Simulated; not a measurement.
# ErSi2Ni3, r2SCAN: a self-consistent calculation at fixed positions

Program: an electronic-structure code (development build), plane waves with its own PAW datasets. The cell is a known structure type with other elements put in, at an estimated volume. It was generated, and needn't be a real material.

## Input

Lengths are in Å, energies in eV and positions fractional. Keys for the starting density, mixing and convergence are left out.

```yaml
crystal:
  lattice:
    - [2.711031, 4.69564, 0.0]
    - [-2.711031, 4.69564, 0.0]
    - [0.0, 0.0, 3.275333]
  atoms:
    - { symbol: Er, position: [0.0, 0.0, 0.0] }
    - { symbol: Si, position: [0.3333, 0.3334, 0.0] }
    - { symbol: Si, position: [0.6666, 0.6667, 0.0] }
    - { symbol: Ni, position: [0.5, 0.5, 0.5] }
    - { symbol: Ni, position: [0.5, 0.0, 0.5] }
    - { symbol: Ni, position: [0.0, 0.5, 0.5] }
kpoints:
  mp_grid: { grid: [4, 4, 6], shift: [0.0, 0.0, 0.5] }
magnetization:
  spin_polarized: false
scf:
  occupations: { method: fermi_dirac }
  lower_state_search: standard
hamiltonian:
  pseudopotentials: { kind: paw }
  xc: r2scan
basis:
  ecutwfc: 500
```

## Result

- Free energy: -30914.2709 eV per cell, -5152.3785 eV per atom (its zero depends on the PAW datasets)
- Energy extrapolated to zero smearing: -30914.0329 eV per cell
- Valence electrons: 84
- k-points at the start of the run: 21
- Spin: not polarised

Electrons near each atom are the smooth valence density's integral over a sphere (radii in Å: Er 1.40, Si 1.40, Ni 1.38). The spheres may overlap, only waves up to 11 Å⁻¹ are summed, and the values aren't ionic charges.

| Atom | Electrons |
|---|---|
| Er 1 | 20.00 |
| Si 2 | 3.95 |
| Si 3 | 3.95 |
| Ni 4 | 18.21 |
| Ni 5 | 18.20 |
| Ni 6 | 18.20 |

Long-wave Fourier components of the smooth valence density, as the integral over the cell of the density times exp(-iG·r), in electrons:

| h k l | d, Å | Re | Im |
|---|---|---|---|
| 1 0 0 | 4.696 | -0.27 | 0.00 |
| 0 1 0 | 4.696 | -0.27 | 0.00 |
| 1 1 0 | 4.696 | -0.27 | 0.00 |
| 0 0 1 | 3.275 | -24.6 | 0.00 |
| 1 -1 0 | 2.711 | 1.99 | 0.00 |
| 2 1 0 | 2.711 | 2.00 | 0.00 |
| 1 2 0 | 2.711 | 2.00 | 0.00 |
| 1 0 1 | 2.686 | 25.6 | 0.00 |
| 1 0 -1 | 2.686 | 25.6 | 0.00 |
| 0 1 1 | 2.686 | 25.6 | 0.00 |
| 0 1 -1 | 2.686 | 25.6 | 0.00 |
| 1 1 1 | 2.686 | 25.6 | 0.00 |
| 1 1 -1 | 2.686 | 25.6 | 0.00 |
| 2 0 0 | 2.348 | 47.1 | 0.00 |

This state isn't known to be the ground state. Spin polarisation was switched off, and a magnetic state may lie much lower.
